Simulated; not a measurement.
# RbF3V, r2SCAN +U: a self-consistent calculation at fixed positions

Program: an electronic-structure code (development build), plane waves with its own PAW datasets. The cell is strained, with displaced atoms. It was generated, and needn't be a real material.

## Input

Lengths are in Å, energies in eV and positions fractional. Keys for the starting density, mixing and convergence are left out.

```yaml
crystal:
  lattice:
    - [4.051884, 0.001152, -0.053849]
    - [0.001152, 4.177206, -0.031083]
    - [-0.053849, -0.031083, 4.095433]
  atoms:
    - { symbol: Rb, position: [0.009942, 0.996684, 0.970257] }
    - { symbol: F, position: [0.533254, 0.48135, 0.033308] }
    - { symbol: F, position: [0.015481, 0.504232, 0.564858] }
    - { symbol: F, position: [0.501382, 0.018724, 0.519781] }
    - { symbol: V, position: [0.484413, 0.473044, 0.499883] }
kpoints:
  mp_grid: { grid: [5, 4, 5], shift: [0.0, 0.0, 0.0] }
magnetization:
  spin_polarized: true
scf:
  occupations: { method: fermi_dirac }
hamiltonian:
  pseudopotentials: { kind: paw }
  xc: r2scan
  hubbard:
    projectors: all-electron-ortho-atomic
    sites: [{ species: V, l: d, u: 4.71, j: 0.83 }]
basis:
  ecutwfc: 500
```

## Result

- Free energy: -8629.8423 eV per cell, -1725.9685 eV per atom (its zero depends on the PAW datasets)
- Energy extrapolated to zero smearing: -8629.8423 eV per cell
- Valence electrons: 43
- k-points at the start of the run: 51
- Spin: collinear
- Total spin moment of the cell: about 3.0 μB

Electrons near each atom are the smooth valence density's integral over a sphere (radii in Å: Rb 1.40, F 0.96, V 1.40). The spheres may overlap, only waves up to 11 Å⁻¹ are summed, and the values aren't ionic charges. The spin moments are the program's own, from other spheres that don't overlap.

| Atom | Electrons | Spin moment, μB |
|---|---|---|
| Rb 1 | 7.52 | 0.00 |
| F 2 | 6.80 | 0.03 |
| F 3 | 6.81 | 0.03 |
| F 4 | 6.81 | 0.03 |
| V 5 | 12.60 | 2.11 |

Eigenvalues of the Hubbard occupation matrices (spin up; spin down):

- V 5 3d: 0.10 0.10 0.99 1.00 1.00; 0.03 0.04 0.04 0.10 0.10

Long-wave Fourier components of the smooth valence density, as its integral over the cell times exp(-iG·r), in electrons:

| h k l | d, Å | Re | Im |
|---|---|---|---|
| 0 1 0 | 4.177 | -10.3 | -2.88 |
| 0 0 1 | 4.094 | -10.1 | 3.01 |
| 1 0 0 | 4.051 | -10.3 | -0.58 |
| 0 1 -1 | 2.946 | 6.60 | 0.97 |
| 1 0 -1 | 2.918 | 6.86 | -1.24 |
| 1 1 0 | 2.908 | 6.52 | 2.89 |
| 1 -1 0 | 2.908 | 6.49 | -2.89 |
| 0 1 1 | 2.902 | 6.22 | 1.74 |
| 1 0 1 | 2.842 | 7.60 | 5.38 |
| 1 1 -1 | 2.405 | 10.2 | -0.65 |
| 1 -1 -1 | 2.380 | 9.57 | 1.89 |
| 1 -1 1 | 2.361 | 8.81 | -3.89 |
| 1 1 1 | 2.339 | 9.12 | -6.41 |
| 0 2 0 | 2.088 | 20.3 | 1.88 |

This state isn't known to be the ground state.
